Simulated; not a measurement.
# Si2Fe2Dy, PBEsol with spin-orbit coupling: a self-consistent calculation at fixed positions

Program: an electronic-structure code (development build), plane waves with its own PAW datasets. The cell is a known structure type with other elements put in, at an estimated volume. It was generated, and needn't be a real material.

## Input

Lengths are in Å, energies in eV and positions fractional. Keys for the starting density, mixing and convergence are left out.

```yaml
crystal:
  lattice:
    - [0.0, 3.87363, 0.0]
    - [3.87363, 0.0, 0.0]
    - [1.936815, 1.936815, -5.114425]
  atoms:
    - { symbol: Si, position: [0.38, 0.38, 0.24] }
    - { symbol: Si, position: [0.62, 0.62, 0.76] }
    - { symbol: Fe, position: [0.75, 0.25, 0.5], spin: 4, spin_axis: [0.33384, 0.33384, -0.88154] }
    - { symbol: Fe, position: [0.25, 0.75, 0.5], spin: 4, spin_axis: [0.33384, 0.33384, -0.88154] }
    - { symbol: Dy, position: [0.0, 0.0, 0.0], spin: 5, spin_axis: [0.33384, 0.33384, -0.88154] }
kpoints:
  mp_grid: { grid: [5, 5, 4], shift: [0.0, 0.0, 0.0] }
magnetization:
  noncollinear: true
  spin_orbit: true
scf:
  occupations: { method: fermi_dirac, width: 0.0244 }
hamiltonian:
  pseudopotentials: { kind: paw_fr }
  xc: pbesol
basis:
  ecutwfc: 420
```

## Result

- Free energy: -20652.5739 eV per cell, -4130.5148 eV per atom (its zero depends on the PAW datasets)
- Energy extrapolated to zero smearing: -20652.5643 eV per cell
- Valence electrons: 60
- k-points at the start of the run: 33
- Spin: spinor wavefunctions
- Total spin moment of the cell: about (2.8, 2.8, -5.3) μB

Electrons near each atom are the smooth valence density's integral over a sphere (radii in Å: Si 1.40, Fe 1.40, Dy 1.40). The spheres may overlap, only waves up to 11 Å⁻¹ are summed, and the values aren't ionic charges. The spin moments are the program's own, under a smooth weight round each atom that overlaps its neighbours', so an atom can show some of a neighbour's spin and they needn't add up to the total.

| Atom | Electrons | Spin moment (x, y, z), μB |
|---|---|---|
| Si 1 | 3.79 | -0.01, -0.01, 0.02 |
| Si 2 | 3.79 | -0.01, -0.01, 0.02 |
| Fe 3 | 15.99 | 0.39, 0.39, -0.86 |
| Fe 4 | 15.99 | 0.39, 0.39, -0.86 |
| Dy 5 | 17.86 | 1.99, 1.99, -3.48 |

Long-wave Fourier components of the smooth valence density, as its integral over the cell times exp(-iG·r), in electrons:

| h k l | d, Å | Re | Im |
|---|---|---|---|
| 0 0 1 | 5.114 | -11.4 | 0.00 |
| 0 1 0 | 3.623 | 11.7 | 0.00 |
| 0 1 1 | 3.623 | 11.7 | 0.00 |
| 1 0 0 | 3.623 | 11.7 | 0.00 |
| 1 0 1 | 3.623 | 11.7 | 0.00 |
| 1 1 1 | 2.739 | -8.35 | 0.00 |
| 1 -1 0 | 2.739 | -8.36 | 0.00 |
| 0 1 2 | 2.559 | 11.8 | 0.00 |
| 0 1 -1 | 2.559 | 11.8 | 0.00 |
| 1 0 2 | 2.559 | 11.8 | 0.00 |
| 1 0 -1 | 2.559 | 11.8 | 0.00 |
| 0 0 2 | 2.557 | 30.3 | 0.00 |
| 1 1 0 | 2.415 | 30.2 | 0.00 |
| 1 1 2 | 2.415 | 30.2 | 0.00 |

This state isn't known to be the ground state. An open f shell has many self-consistent states, and a run often ends in a higher one.
